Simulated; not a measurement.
# VF3Lu, HSE06: a self-consistent calculation at fixed positions

Program: an electronic-structure code (development build), plane waves with its own PAW datasets. The cell is a known structure type with other elements put in, at an estimated volume. It was generated, and needn't be a real material.

## Input

Lengths are in Å, energies in eV and positions fractional. Keys for the starting density, mixing and convergence are left out.

```yaml
crystal:
  lattice:
    - [3.840189, 0.0, 0.0]
    - [0.0, 3.840189, 0.0]
    - [0.0, 0.0, 3.840189]
  atoms:
    - { symbol: V, position: [0.5, 0.5, 0.5] }
    - { symbol: F, position: [0.5, 0.5, 0.0] }
    - { symbol: F, position: [0.0, 0.5, 0.5] }
    - { symbol: F, position: [0.5, 0.0, 0.5] }
    - { symbol: Lu, position: [0.0, 0.0, 0.0] }
kpoints:
  mp_grid: { grid: [3, 3, 3], shift: [0, 0, 0] }
magnetization:
  spin_polarized: false
scf:
  occupations: { method: fermi_dirac, width: 0.0285 }
hamiltonian:
  pseudopotentials: { kind: paw }
  xc: hse06
basis:
  ecutwfc: 420
```

## Result

The hybrid ran on the mesh above. Its free energy and density were then corrected to a 5×5×5 mesh, by adding the change that a PBE run showed between the two meshes.

- Free energy: -20065.3702 eV per cell, -4013.0740 eV per atom (its zero depends on the PAW datasets)
- Valence electrons: 59
- k-points at the start of the run: 4
- Spin: not polarised

Electrons near each atom are the smooth valence density's integral over a sphere (radii in Å: V 1.40, F 0.96, Lu 1.40). The spheres may overlap, only waves up to 11 Å⁻¹ are summed, and the values aren't ionic charges.

| Atom | Electrons |
|---|---|
| V 1 | 13.61 |
| F 2 | 6.84 |
| F 3 | 6.84 |
| F 4 | 6.84 |
| Lu 5 | 22.81 |

Long-wave Fourier components of the smooth valence density, as its integral over the cell times exp(-iG·r), in electrons:

| h k l | d, Å | Re | Im |
|---|---|---|---|
| 0 0 1 | 3.840 | 3.60 | 0.00 |
| 0 1 0 | 3.840 | 3.60 | 0.00 |
| 1 0 0 | 3.840 | 3.60 | 0.00 |
| 0 1 1 | 2.715 | 18.9 | 0.00 |
| 0 1 -1 | 2.715 | 18.9 | 0.00 |
| 1 0 1 | 2.715 | 18.9 | 0.00 |
| 1 0 -1 | 2.715 | 18.9 | 0.00 |
| 1 1 0 | 2.715 | 18.9 | 0.00 |
| 1 -1 0 | 2.715 | 18.9 | 0.00 |
| 1 1 1 | 2.217 | 20.6 | 0.00 |
| 1 1 -1 | 2.217 | 20.6 | 0.00 |
| 1 -1 1 | 2.217 | 20.6 | 0.00 |
| 1 -1 -1 | 2.217 | 20.6 | 0.00 |
| 0 0 2 | 1.920 | 29.0 | 0.00 |

This state isn't known to be the ground state.
